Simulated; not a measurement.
# Hg2Sr2Rb2, PBEsol: a self-consistent calculation at fixed positions

Program: an electronic-structure code (development build), plane waves with its own PAW datasets. The cell is a known structure type with other elements put in, at an estimated volume. It was generated, and needn't be a real material.

## Input

Lengths are in Å, energies in eV and positions fractional. Keys for the starting density, mixing and convergence are left out.

```yaml
crystal:
  lattice:
    - [5.173891, 0.0, 0.0]
    - [-2.586945, 4.480722, 0.0]
    - [0.0, 0.0, 7.764525]
  atoms:
    - { symbol: Hg, position: [0.3333, 0.6667, 0.25] }
    - { symbol: Hg, position: [0.6666, 0.3333, 0.75] }
    - { symbol: Sr, position: [0.0, 0.0, 0.0] }
    - { symbol: Sr, position: [0.0, 0.0, 0.5] }
    - { symbol: Rb, position: [0.3333, 0.6667, 0.75] }
    - { symbol: Rb, position: [0.6666, 0.3333, 0.25] }
kpoints:
  mp_grid: { grid: [4, 4, 3], shift: [0.0, 0.0, 0.5] }
magnetization:
  spin_polarized: false
scf:
  occupations: { method: fermi_dirac }
  lower_state_search: "off"
hamiltonian:
  pseudopotentials: { kind: paw }
  xc: pbesol
basis:
  ecutwfc: 420
```

## Result

- Free energy: -40753.1278 eV per cell, -6792.1880 eV per atom (its zero depends on the PAW datasets)
- Energy extrapolated to zero smearing: -40752.9864 eV per cell
- Valence electrons: 78
- k-points at the start of the run: 14
- Spin: not polarised

Electrons near each atom are the smooth valence density's integral over a sphere (radii in Å: Hg 1.40, Sr 1.40, Rb 1.40). The spheres may overlap, only waves up to 11 Å⁻¹ are summed, and the values aren't ionic charges.

| Atom | Electrons |
|---|---|
| Hg 1 | 18.67 |
| Hg 2 | 18.67 |
| Sr 3 | 8.06 |
| Sr 4 | 8.06 |
| Rb 5 | 7.61 |
| Rb 6 | 7.61 |

Long-wave Fourier components of the smooth valence density, as its integral over the cell times exp(-iG·r), in electrons:

| h k l | d, Å | Re | Im |
|---|---|---|---|
| 0 1 0 | 4.481 | -8.85 | 0.00 |
| 1 0 0 | 4.481 | -8.85 | -0.01 |
| 1 -1 0 | 4.481 | -8.85 | -0.01 |
| 0 0 2 | 3.882 | -28.8 | 0.00 |
| 0 1 1 | 3.881 | 16.5 | 0.00 |
| 0 1 -1 | 3.881 | -16.5 | 0.00 |
| 1 0 1 | 3.881 | -16.5 | -0.01 |
| 1 0 -1 | 3.881 | 16.5 | 0.01 |
| 1 -1 1 | 3.881 | 16.5 | 0.01 |
| 1 -1 -1 | 3.881 | -16.5 | -0.01 |
| 0 1 2 | 2.934 | 25.1 | 0.00 |
| 0 1 -2 | 2.934 | 25.1 | 0.00 |
| 1 0 2 | 2.934 | 25.1 | 0.01 |
| 1 0 -2 | 2.934 | 25.1 | 0.01 |

This state isn't known to be the ground state.
